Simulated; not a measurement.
# NdBi2, a composed functional: a self-consistent calculation at fixed positions

Program: an electronic-structure code (development build), plane waves with its own PAW datasets. The cell is a known structure type with other elements put in, then strained and with its atoms displaced. It was generated, and needn't be a real material.

## Input

Lengths are in Å, energies in eV and positions fractional. Keys for the starting density, mixing and convergence are left out.

```yaml
crystal:
  lattice:
    - [-0.003324, 3.573291, 3.482143]
    - [3.509994, -0.01575, 3.49457]
    - [3.502934, 3.578657, -0.00869]
  atoms:
    - { symbol: Nd, position: [0.983888, 0.991916, 0.028695] }
    - { symbol: Bi, position: [0.30751, 0.172311, 0.283708] }
    - { symbol: Bi, position: [0.741301, 0.769347, 0.750227] }
kpoints:
  mp_grid: { grid: [5, 5, 5], shift: [0.0, 0.0, 0.0] }
magnetization:
  spin_polarized: false
scf:
  occupations: { method: fermi_dirac }
  lower_state_search: standard
hamiltonian:
  pseudopotentials: { kind: paw }
  xc: { exchange: r2scan, correlation: pbesol }
basis:
  ecutwfc: 500
```

## Result

- Free energy: -32204.8621 eV per cell, -10734.9540 eV per atom (its zero depends on the PAW datasets)
- Energy extrapolated to zero smearing: -32204.7318 eV per cell
- Valence electrons: 44
- k-points at the start of the run: 63
- Spin: not polarised

Electrons near each atom are the smooth valence density's integral over a sphere (radii in Å: Nd 1.40, Bi 1.40). The spheres may overlap, only waves up to 11 Å⁻¹ are summed, and the values aren't ionic charges.

| Atom | Electrons |
|---|---|
| Nd 1 | 11.81 |
| Bi 2 | 13.08 |
| Bi 3 | 13.06 |

Long-wave Fourier components of the smooth valence density, as its integral over the cell times exp(-iG·r), in electrons:

| h k l | d, Å | Re | Im |
|---|---|---|---|
| 0 1 0 | 4.087 | 15.0 | 1.56 |
| 0 0 1 | 4.076 | 6.61 | -1.39 |
| 1 0 0 | 4.068 | 4.64 | 1.61 |
| 1 1 1 | 4.063 | 9.06 | -0.25 |
| 1 0 1 | 3.584 | -9.32 | 3.99 |
| 0 1 1 | 3.508 | -10.3 | -2.43 |
| 1 1 0 | 3.493 | -10.6 | 0.66 |
| 1 -1 0 | 2.511 | 15.5 | -3.36 |
| 0 1 -1 | 2.509 | 16.1 | 4.51 |
| 1 1 2 | 2.503 | 17.2 | -3.33 |
| 2 1 1 | 2.494 | 16.9 | -2.41 |
| 1 2 1 | 2.476 | 16.9 | 1.39 |
| 1 0 -1 | 2.474 | 17.0 | 0.80 |
| 1 -1 1 | 2.157 | -1.49 | 2.01 |

This state isn't known to be the ground state.
